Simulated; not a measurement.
# Ag2As2Mg2, PBE: a self-consistent calculation at fixed positions

Program: an electronic-structure code (development build), plane waves with its own PAW datasets. The cell is a known structure type with other elements put in, at an estimated volume. It was generated, and needn't be a real material.

## Input

Lengths are in Å, energies in eV and positions fractional. Keys for the starting density, mixing and convergence are left out.

```yaml
crystal:
  lattice:
    - [4.093254, 0.0, 0.0]
    - [0.0, 4.093254, 0.0]
    - [0.0, 0.0, 6.44628]
  atoms:
    - { symbol: Ag, position: [0.0, 0.0, 0.0] }
    - { symbol: Ag, position: [0.5, 0.5, 0.0] }
    - { symbol: As, position: [0.5, 0.0, 0.665] }
    - { symbol: As, position: [0.0, 0.5, 0.335] }
    - { symbol: Mg, position: [0.5, 0.0, 0.25] }
    - { symbol: Mg, position: [0.0, 0.5, 0.75] }
kpoints:
  mp_grid: { grid: [5, 5, 3], shift: [0.5, 0.5, 0.5] }
magnetization:
  spin_polarized: false
scf:
  occupations: { method: fermi_dirac }
  lower_state_search: "off"
hamiltonian:
  pseudopotentials: { kind: paw }
  xc: pbe
basis:
  ecutwfc: 420
```

## Result

- Free energy: -28741.1362 eV per cell, -4790.1894 eV per atom (its zero depends on the PAW datasets)
- Energy extrapolated to zero smearing: -28741.1187 eV per cell
- Valence electrons: 88
- k-points at the start of the run: 12
- Spin: not polarised

Electrons near each atom are the smooth valence density's integral over a sphere (radii in Å: Ag 1.40, As 1.40, Mg 1.40). The spheres may overlap, only waves up to 11 Å⁻¹ are summed, and the values aren't ionic charges.

| Atom | Electrons |
|---|---|
| Ag 1 | 18.25 |
| Ag 2 | 18.25 |
| As 3 | 13.95 |
| As 4 | 13.95 |
| Mg 5 | 9.17 |
| Mg 6 | 9.17 |

Long-wave Fourier components of the smooth valence density, as the integral over the cell of the density times exp(-iG·r), in electrons:

| h k l | d, Å | Re | Im |
|---|---|---|---|
| 0 0 1 | 6.446 | 20.6 | 0.00 |
| 0 1 1 | 3.455 | 0.00 | 3.85 |
| 0 1 -1 | 3.455 | 0.00 | -3.85 |
| 1 0 1 | 3.455 | 0.00 | -3.85 |
| 1 0 -1 | 3.455 | 0.00 | 3.85 |
| 0 0 2 | 3.223 | 1.67 | 0.00 |
| 1 1 0 | 2.894 | -8.88 | 0.00 |
| 1 -1 0 | 2.894 | -8.88 | 0.00 |
| 1 1 1 | 2.640 | 32.0 | 0.00 |
| 1 1 -1 | 2.640 | 32.0 | 0.00 |
| 1 -1 1 | 2.640 | 32.0 | 0.00 |
| 1 -1 -1 | 2.640 | 32.0 | 0.00 |
| 0 1 2 | 2.532 | 0.00 | -15.6 |
| 0 1 -2 | 2.532 | 0.00 | 15.6 |

This state isn't known to be the ground state.
